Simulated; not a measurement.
# Bi4Al4MnCl2, a composed functional: a self-consistent calculation at fixed positions

Program: an electronic-structure code (development build), plane waves with its own PAW datasets. The cell is a stack of two films. It was generated, and needn't be a real material.

## Input

Lengths are in Å, energies in eV and positions fractional. Keys for the starting density, mixing and convergence are left out.

```yaml
crystal:
  lattice:
    - [6.23762, 0.016655, 0.060987]
    - [0.01012, 3.713127, -0.084186]
    - [0.107924, -0.245169, 11.19477]
  atoms:
    - { symbol: Bi, position: [0.832636, 0.492962, 0.212761] }
    - { symbol: Bi, position: [0.809574, 0.925044, 0.539393] }
    - { symbol: Bi, position: [0.318879, 0.994823, 0.102632] }
    - { symbol: Bi, position: [0.302775, 0.444344, 0.425771] }
    - { symbol: Al, position: [0.207481, 0.44017, 0.204858] }
    - { symbol: Al, position: [0.155069, 0.97019, 0.527033] }
    - { symbol: Al, position: [0.653267, 0.958589, 0.108119] }
    - { symbol: Al, position: [0.682947, 0.468641, 0.396183] }
    - { symbol: Mn, position: [0.742408, 0.215493, 0.729871] }
    - { symbol: Cl, position: [0.430362, 0.229557, 0.875056] }
    - { symbol: Cl, position: [0.929595, 0.774429, 0.898124] }
kpoints:
  mp_grid: { grid: [3, 5, 2], shift: [0.0, 0.0, 0.5] }
magnetization:
  spin_polarized: true
scf:
  occupations: { method: fermi_dirac }
hamiltonian:
  pseudopotentials: { kind: paw }
  xc: { exchange: r2scan, correlation: pbe }
basis:
  ecutwfc: 500
```

## Result

- Free energy: -57856.7265 eV per cell, -5259.7024 eV per atom (its zero depends on the PAW datasets)
- Energy extrapolated to zero smearing: -57856.7023 eV per cell
- Valence electrons: 101
- k-points at the start of the run: 15
- Spin: collinear
- Total spin moment of the cell: about 4.7 μB

Electrons near each atom are the smooth valence density's integral over a sphere (radii in Å: Bi 1.40, Al 1.40, Mn 1.40, Cl 1.28). The spheres may overlap, only waves up to 11 Å⁻¹ are summed, and the values aren't ionic charges. The spin moments are the program's own, from other spheres that don't overlap.

| Atom | Electrons | Spin moment, μB |
|---|---|---|
| Bi 1 | 13.60 | 0.00 |
| Bi 2 | 13.56 | 0.00 |
| Bi 3 | 13.69 | 0.00 |
| Bi 4 | 13.52 | 0.00 |
| Al 5 | 3.24 | 0.00 |
| Al 6 | 2.95 | -0.02 |
| Al 7 | 2.83 | 0.00 |
| Al 8 | 2.81 | 0.01 |
| Mn 9 | 13.89 | 4.22 |
| Cl 10 | 6.25 | 0.04 |
| Cl 11 | 6.18 | 0.04 |

Long-wave Fourier components of the smooth valence density, as its integral over the cell times exp(-iG·r), in electrons:

| h k l | d, Å | Re | Im |
|---|---|---|---|
| 0 0 1 | 11.185 | -5.38 | -7.57 |
| 1 0 0 | 6.237 | 0.46 | 12.5 |
| 0 0 2 | 5.592 | 0.51 | -6.60 |
| 1 0 1 | 5.493 | -20.4 | -8.11 |
| 1 0 -1 | 5.402 | 12.5 | -7.35 |
| 1 0 2 | 4.205 | 7.19 | -21.6 |
| 1 0 -2 | 4.124 | -12.1 | -15.5 |
| 0 0 3 | 3.728 | -21.3 | -8.30 |
| 0 1 0 | 3.710 | 3.25 | -10.3 |
| 0 1 -1 | 3.570 | -2.41 | -12.9 |
| 0 1 1 | 3.476 | 14.0 | 14.1 |
| 1 0 3 | 3.228 | -18.0 | 12.8 |
| 1 1 0 | 3.197 | -1.03 | 11.3 |
| 1 -1 0 | 3.180 | -3.62 | -7.45 |

This state isn't known to be the ground state.
